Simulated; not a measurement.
# I2Sb2Se4Mn2, r2SCAN +U: a self-consistent calculation at fixed positions

Program: an electronic-structure code (development build), plane waves with its own PAW datasets. The cell is a slab in vacuum. It was generated, and needn't be a real material.

## Input

Lengths are in Å, energies in eV and positions fractional. Keys for the starting density, mixing and convergence are left out.

```yaml
crystal:
  lattice:
    - [7.28259, 0.0, 0.0]
    - [-0.182214, 10.243959, 0.0]
    - [0.0, 0.0, 11.88711]
  atoms:
    - { symbol: I, position: [0.583583, 0.921323, 0.287254] }
    - { symbol: I, position: [0.255313, 0.074151, 0.054081] }
    - { symbol: Sb, position: [0.439617, 0.326675, 0.265235] }
    - { symbol: Sb, position: [0.380286, 0.681134, 0.072342] }
    - { symbol: Se, position: [0.049445, 0.756182, 0.191709] }
    - { symbol: Se, position: [0.763563, 0.256241, 0.142064] }
    - { symbol: Se, position: [0.587923, 0.543027, 0.28682] }
    - { symbol: Se, position: [0.250151, 0.44562, 0.036216] }
    - { symbol: Mn, position: [0.917707, 0.505256, 0.166064], spin: 4.5 }
    - { symbol: Mn, position: [0.918419, 0.005996, 0.173947], spin: 4.5 }
kpoints:
  mp_grid: { grid: [3, 2, 1], shift: [0.5, 0.5, 0.0] }
magnetization:
  spin_polarized: true
scf:
  occupations: { method: methfessel_paxton, width: 0.0766 }
hamiltonian:
  pseudopotentials: { kind: paw }
  xc: r2scan
  hubbard:
    projectors: all-electron-ortho-atomic
    sites: [{ species: Mn, l: d, u_eff: 6.52 }]
basis:
  ecutwfc: 500
```

## Result

- Free energy: -57774.1234 eV per cell, -5777.4123 eV per atom (its zero depends on the PAW datasets)
- Energy extrapolated to zero smearing: -57774.1235 eV per cell
- Valence electrons: 158
- k-points at the start of the run: 3
- Spin: collinear
- Total spin moment of the cell: about 10.0 μB

Electrons near each atom are the smooth valence density's integral over a sphere (radii in Å: I 1.40, Sb 1.40, Se 1.40, Mn 1.40). The spheres may overlap, only waves up to 11 Å⁻¹ are summed, and the values aren't ionic charges. The spin moments are the program's own, from other spheres that don't overlap.

| Atom | Electrons | Spin moment, μB |
|---|---|---|
| I 1 | 15.06 | -0.03 |
| I 2 | 15.07 | -0.03 |
| Sb 3 | 12.82 | 0.02 |
| Sb 4 | 12.75 | 0.03 |
| Se 5 | 14.87 | -0.07 |
| Se 6 | 14.86 | -0.07 |
| Se 7 | 14.99 | -0.02 |
| Se 8 | 14.87 | -0.02 |
| Mn 9 | 13.51 | 4.73 |
| Mn 10 | 13.52 | 4.73 |

Long-wave Fourier components of the smooth valence density, as its integral over the cell times exp(-iG·r), in electrons:

| h k l | d, Å | Re | Im |
|---|---|---|---|
| 0 0 1 | 11.887 | 64.0 | -113 |
| 0 1 0 | 10.244 | -13.0 | -0.40 |
| 0 1 1 | 7.760 | -2.20 | 1.17 |
| 0 1 -1 | 7.760 | -9.25 | -13.8 |
| 1 0 0 | 7.281 | -9.37 | -4.99 |
| 1 0 1 | 6.209 | 31.5 | -18.8 |
| 1 0 -1 | 6.209 | -1.51 | -31.9 |
| 1 -1 0 | 5.985 | 4.34 | -0.81 |
| 0 0 2 | 5.944 | -34.2 | -56.0 |
| 1 1 0 | 5.886 | 15.4 | 9.94 |
| 1 -1 1 | 5.346 | -14.2 | 2.93 |
| 1 -1 -1 | 5.346 | 2.05 | 7.11 |
| 1 1 1 | 5.274 | 20.3 | -12.4 |
| 1 1 -1 | 5.274 | -0.15 | 15.4 |

This state isn't known to be the ground state.
